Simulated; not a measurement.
# Cl3TiO4, PBE: a self-consistent calculation at fixed positions

Program: an electronic-structure code (development build), plane waves with its own PAW datasets. The cell is a known structure type with other elements put in, at an estimated volume. It was generated, and needn't be a real material.

## Input

Lengths are in Å, energies in eV and positions fractional. Keys for the starting density, mixing and convergence are left out.

```yaml
crystal:
  lattice:
    - [0.0, 5.2423718, 0.0]
    - [5.2423718, 0.0, 0.0]
    - [2.6211859, 2.6211859, -5.12030043]
  atoms:
    - { symbol: Cl, position: [0.5, 0.5, 0.0] }
    - { symbol: Ti, position: [0.0, 0.0, 0.0] }
    - { symbol: Cl, position: [0.25, 0.75, 0.5] }
    - { symbol: Cl, position: [0.75, 0.25, 0.5] }
    - { symbol: O, position: [0.0989, 0.7005, 0.2006] }
    - { symbol: O, position: [0.2995, 0.2995, 0.7994] }
    - { symbol: O, position: [0.7005, 0.0989, 0.2006] }
    - { symbol: O, position: [0.9011, 0.9011, 0.7994] }
kpoints:
  mp_grid: { grid: [4, 4, 4], shift: [0.0, 0.0, 0.0] }
magnetization:
  spin_polarized: false
scf:
  occupations: { method: fermi_dirac }
  lower_state_search: "off"
hamiltonian:
  pseudopotentials: { kind: paw }
  xc: pbe
basis:
  ecutwfc: 420
```

## Result

- Free energy: -7997.9728 eV per cell, -999.7466 eV per atom (its zero depends on the PAW datasets)
- Energy extrapolated to zero smearing: -7997.7630 eV per cell
- Valence electrons: 57
- k-points at the start of the run: 13
- Spin: not polarised

Electrons near each atom are the smooth valence density's integral over a sphere (radii in Å: Cl 1.28, Ti 1.40, O 0.95). The spheres may overlap, only waves up to 11 Å⁻¹ are summed, and the values aren't ionic charges.

| Atom | Electrons |
|---|---|
| Cl 1 | 5.84 |
| Ti 2 | 12.73 |
| Cl 3 | 5.84 |
| Cl 4 | 5.84 |
| O 5 | 5.46 |
| O 6 | 5.46 |
| O 7 | 5.46 |
| O 8 | 5.46 |

Long-wave Fourier components of the smooth valence density, as its integral over the cell times exp(-iG·r), in electrons:

| h k l | d, Å | Re | Im |
|---|---|---|---|
| 0 0 1 | 5.120 | 10.8 | 0.00 |
| 0 1 0 | 4.667 | 9.49 | 0.00 |
| 0 1 1 | 4.667 | 9.49 | 0.00 |
| 1 0 0 | 4.667 | 9.49 | 0.00 |
| 1 0 1 | 4.667 | 9.49 | 0.00 |
| 1 1 1 | 3.707 | 6.01 | 0.00 |
| 1 -1 0 | 3.707 | 6.01 | 0.00 |
| 1 1 0 | 3.003 | 17.9 | 15.1 |
| 1 1 2 | 3.003 | 17.9 | -15.1 |
| 1 -1 1 | 3.003 | 17.9 | 15.1 |
| 1 -1 -1 | 3.003 | 17.9 | -15.1 |
| 0 1 2 | 2.861 | 2.31 | 0.00 |
| 0 1 -1 | 2.861 | 2.31 | 0.00 |
| 1 0 2 | 2.861 | 2.31 | 0.00 |

This state isn't known to be the ground state.
